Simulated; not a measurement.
# K2NaAlF6, a composed functional: a self-consistent calculation at fixed positions

Program: an electronic-structure code (development build), plane waves with its own PAW datasets. The cell is strained, with displaced atoms. It was generated, and needn't be a real material.

## Input

Lengths are in Å, energies in eV and positions fractional. Keys for the starting density, mixing and convergence are left out.

```yaml
crystal:
  lattice:
    - [0.090886, 3.876556, 3.853729]
    - [4.051099, -0.184306, 4.128921]
    - [3.87138, 3.972029, -0.004587]
  atoms:
    - { symbol: K, position: [0.23893, 0.255866, 0.244726] }
    - { symbol: K, position: [0.762359, 0.729831, 0.741488] }
    - { symbol: Na, position: [0.483216, 0.523387, 0.465833] }
    - { symbol: Al, position: [0.050404, 0.984415, 0.980259] }
    - { symbol: F, position: [0.803902, 0.187604, 0.248903] }
    - { symbol: F, position: [0.251514, 0.769611, 0.180727] }
    - { symbol: F, position: [0.211864, 0.714782, 0.814856] }
    - { symbol: F, position: [0.741507, 0.198055, 0.781068] }
    - { symbol: F, position: [0.162648, 0.220727, 0.799843] }
    - { symbol: F, position: [0.818034, 0.832137, 0.193906] }
kpoints:
  mp_grid: { grid: [4, 4, 4], shift: [0.5, 0.5, 0.5] }
magnetization:
  spin_polarized: false
scf:
  occupations: { method: fermi_dirac }
  lower_state_search: "off"
hamiltonian:
  pseudopotentials: { kind: paw }
  xc: { exchange: { rpbe: 0.81, pbe: 0.19 }, correlation: lyp }
basis:
  ecutwfc: 420
```

## Result

- Free energy: -9992.1303 eV per cell, -999.2130 eV per atom (its zero depends on the PAW datasets)
- Energy extrapolated to zero smearing: -9992.1303 eV per cell
- Valence electrons: 72
- k-points at the start of the run: 32
- Spin: not polarised

Electrons near each atom are the smooth valence density's integral over a sphere (radii in Å: K 1.40, Na 1.40, Al 1.40, F 0.96). The spheres may overlap, only waves up to 11 Å⁻¹ are summed, and the values aren't ionic charges.

| Atom | Electrons |
|---|---|
| K 1 | 7.88 |
| K 2 | 7.88 |
| Na 3 | 8.55 |
| Al 4 | 8.18 |
| F 5 | 6.81 |
| F 6 | 6.88 |
| F 7 | 6.81 |
| F 8 | 6.75 |
| F 9 | 6.92 |
| F 10 | 6.92 |

Long-wave Fourier components of the smooth valence density, as the integral over the cell of the density times exp(-iG·r), in electrons:

| h k l | d, Å | Re | Im |
|---|---|---|---|
| 0 1 0 | 4.834 | 0.97 | 1.03 |
| 1 1 1 | 4.550 | 0.92 | -1.67 |
| 0 0 1 | 4.549 | 4.41 | -1.47 |
| 1 0 0 | 4.410 | 3.77 | -0.81 |
| 1 0 1 | 4.008 | 7.91 | -2.19 |
| 1 1 0 | 3.979 | 11.4 | 4.50 |
| 0 1 1 | 3.908 | 8.42 | -0.75 |
| 0 1 -1 | 2.926 | 8.16 | 4.78 |
| 1 2 1 | 2.887 | 9.59 | 2.98 |
| 1 -1 0 | 2.825 | 6.54 | 7.75 |
| 1 1 2 | 2.772 | 6.53 | 0.86 |
| 2 1 1 | 2.732 | 9.82 | -0.16 |
| 1 0 -1 | 2.699 | 9.23 | -3.87 |
| 1 2 0 | 2.496 | -10.6 | 4.10 |

This state isn't known to be the ground state.
